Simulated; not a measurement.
# Eu4N4, LDA: a self-consistent calculation at fixed positions

Program: an electronic-structure code (development build), plane waves with its own PAW datasets. The cell is a slab in vacuum. It was generated, and needn't be a real material.

## Input

Lengths are in Å, energies in eV and positions fractional. Keys for the starting density, mixing and convergence are left out.

```yaml
crystal:
  lattice:
    - [3.459264, 0.0, 0.0]
    - [1.706031, -2.975526, 0.0]
    - [0.0, 0.0, 26.83615749]
  symmetry: { detect: false, time_reversal: true }
  atoms:
    - { symbol: Eu, position: [0.297622, 0.248608, 0.37094515], spin: 7.0 }
    - { symbol: Eu, position: [0.616951, 0.548894, 0.4731806], spin: 7.0 }
    - { symbol: Eu, position: [0.972448, 0.893884, 0.57859757], spin: 7.0 }
    - { symbol: Eu, position: [0.27837, 0.230362, 0.68326315], spin: 7.0 }
    - { symbol: "N", position: [0.564877, 0.596125, 0.31673685] }
    - { symbol: "N", position: [0.933181, 0.920444, 0.42420401] }
    - { symbol: "N", position: [0.289313, 0.223254, 0.52703615] }
    - { symbol: "N", position: [0.632148, 0.573762, 0.63157763] }
kpoints:
  mp_grid: { grid: [6, 6, 1], shift: [0.0, 0.5, 0.0] }
magnetization:
  spin_polarized: true
scf:
  occupations: { method: fermi_dirac }
  lower_state_search: "off"
hamiltonian:
  pseudopotentials: { kind: paw }
  xc: lda
efield:
  axis: 3
  dipole_correction: true
basis:
  ecutwfc: 420
```

## Result

- Free energy: -35763.3145 eV per cell, -4470.4143 eV per atom (its zero depends on the PAW datasets)
- Energy extrapolated to zero smearing: -35763.1275 eV per cell
- Valence electrons: 88
- k-points at the start of the run: 18
- Spin: collinear
- Total spin moment of the cell: about 23.9 μB

Electrons near each atom are the smooth valence density's integral over a sphere (radii in Å: Eu 1.40, N 1.02). The spheres may overlap, only waves up to 11 Å⁻¹ are summed, and the values aren't ionic charges. The spin moments are the program's own, from other spheres that don't overlap.

| Atom | Electrons | Spin moment, μB |
|---|---|---|
| Eu 1 | 14.96 | 6.01 |
| Eu 2 | 15.03 | 5.97 |
| Eu 3 | 15.01 | 6.08 |
| Eu 4 | 15.00 | 6.45 |
| N 5 | 4.39 | -1.36 |
| N 6 | 4.84 | -0.30 |
| N 7 | 4.80 | -0.31 |
| N 8 | 4.81 | -0.18 |

Long-wave Fourier components of the smooth valence density, as its integral over the cell times exp(-iG·r), in electrons:

| h k l | d, Å | Re | Im |
|---|---|---|---|
| 0 0 1 | 26.836 | -64.6 | 5.99 |
| 0 0 2 | 13.418 | 16.5 | -3.03 |
| 0 0 3 | 8.945 | 15.1 | -4.85 |
| 0 0 4 | 6.709 | -13.6 | 6.49 |
| 0 0 5 | 5.367 | -2.92 | 0.80 |
| 0 0 6 | 4.473 | 9.12 | -7.26 |
| 0 0 7 | 3.834 | -0.89 | 2.63 |
| 0 0 8 | 3.354 | -7.20 | 11.3 |
| 1 0 0 | 3.001 | -5.28 | -8.69 |
| 1 0 1 | 2.982 | 5.04 | 7.75 |
| 1 0 -1 | 2.982 | -0.68 | -3.42 |
| 0 0 9 | 2.982 | 4.61 | -22.5 |
| 1 1 0 | 2.980 | -6.21 | -0.95 |
| 0 1 0 | 2.975 | -2.50 | -8.63 |

This state isn't known to be the ground state.
